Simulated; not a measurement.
# Ba2F12Cr2, a composed functional: a self-consistent calculation at fixed positions

Program: an electronic-structure code (development build), plane waves with its own PAW datasets. The cell is a slab in vacuum. It was generated, and needn't be a real material.

## Input

Lengths are in Å, energies in eV and positions fractional. Keys for the starting density, mixing and convergence are left out.

```yaml
crystal:
  lattice:
    - [4.890543, 0.0, 0.0]
    - [-0.801797, -4.775065, 0.0]
    - [0.0, 0.0, 25.23781525]
  atoms:
    - { symbol: Ba, position: [0.47136, 0.474975, 0.33679619] }
    - { symbol: Ba, position: [0.282049, 0.310491, 0.52195973] }
    - { symbol: F, position: [0.076762, 0.750604, 0.47541474] }
    - { symbol: F, position: [0.939354, 0.546434, 0.66320381] }
    - { symbol: F, position: [0.728535, 0.06739, 0.48388332] }
    - { symbol: F, position: [0.587697, 0.91517, 0.65850251] }
    - { symbol: F, position: [0.192574, 0.195335, 0.40342662] }
    - { symbol: F, position: [0.977484, 0.982241, 0.58565721] }
    - { symbol: F, position: [0.715951, 0.039705, 0.37757776] }
    - { symbol: F, position: [0.535143, 0.871858, 0.56717119] }
    - { symbol: F, position: [0.621675, 0.636049, 0.44331432] }
    - { symbol: F, position: [0.47365, 0.463389, 0.63132634] }
    - { symbol: F, position: [0.049169, 0.670874, 0.38151605] }
    - { symbol: F, position: [0.832793, 0.484096, 0.56647603] }
    - { symbol: Cr, position: [0.897198, 0.894565, 0.42937935], spin: 3.0 }
    - { symbol: Cr, position: [0.702393, 0.734417, 0.61392597], spin: 3.0 }
kpoints:
  mp_grid: { grid: [4, 4, 1], shift: [0.5, 0.5, 0.0] }
magnetization:
  spin_polarized: true
scf:
  occupations: { method: fermi_dirac }
hamiltonian:
  pseudopotentials: { kind: paw }
  xc: { exchange: slater, correlation: lyp }
efield:
  axis: 3
  dipole_correction: true
basis:
  ecutwfc: 420
```

## Result

- Free energy: -27452.1059 eV per cell, -1715.7566 eV per atom (its zero depends on the PAW datasets)
- Energy extrapolated to zero smearing: -27451.9626 eV per cell
- Valence electrons: 132
- k-points at the start of the run: 8
- Spin: collinear
- Total spin moment of the cell: about 3.6 μB

Electrons near each atom are the smooth valence density's integral over a sphere (radii in Å: Ba 1.40, F 0.96, Cr 1.40). The spheres may overlap, only waves up to 11 Å⁻¹ are summed, and the values aren't ionic charges. The spin moments are the program's own, from other spheres that don't overlap.

| Atom | Electrons | Spin moment, μB |
|---|---|---|
| Ba 1 | 7.27 | 0.00 |
| Ba 2 | 7.26 | 0.00 |
| F 3 | 6.76 | 0.05 |
| F 4 | 6.53 | -0.05 |
| F 5 | 6.66 | 0.02 |
| F 6 | 6.73 | 0.02 |
| F 7 | 6.67 | 0.01 |
| F 8 | 6.68 | 0.00 |
| F 9 | 6.71 | 0.02 |
| F 10 | 6.77 | 0.03 |
| F 11 | 6.73 | 0.03 |
| F 12 | 6.72 | 0.03 |
| F 13 | 6.68 | 0.01 |
| F 14 | 6.67 | 0.00 |
| Cr 15 | 15.93 | 1.76 |
| Cr 16 | 17.30 | 0.76 |

Long-wave Fourier components of the smooth valence density, as its integral over the cell times exp(-iG·r), in electrons:

| h k l | d, Å | Re | Im |
|---|---|---|---|
| 0 0 1 | 25.238 | -105 | 4.68 |
| 0 0 2 | 12.619 | 42.9 | -4.58 |
| 0 0 3 | 8.413 | 14.1 | -1.92 |
| 0 0 4 | 6.309 | -38.0 | 10.6 |
| 0 0 5 | 5.048 | 29.5 | -14.5 |
| 1 0 0 | 4.823 | 3.53 | 29.3 |
| 0 1 0 | 4.775 | 4.10 | 26.4 |
| 1 0 1 | 4.737 | -16.1 | -29.8 |
| 1 0 -1 | 4.737 | 4.31 | -16.2 |
| 0 1 1 | 4.692 | -14.9 | -26.0 |
| 0 1 -1 | 4.692 | 0.79 | -15.6 |
| 1 0 2 | 4.505 | 22.4 | 21.3 |
| 1 0 -2 | 4.505 | -2.75 | -5.10 |
| 0 1 2 | 4.466 | 20.5 | 16.9 |

This state isn't known to be the ground state.
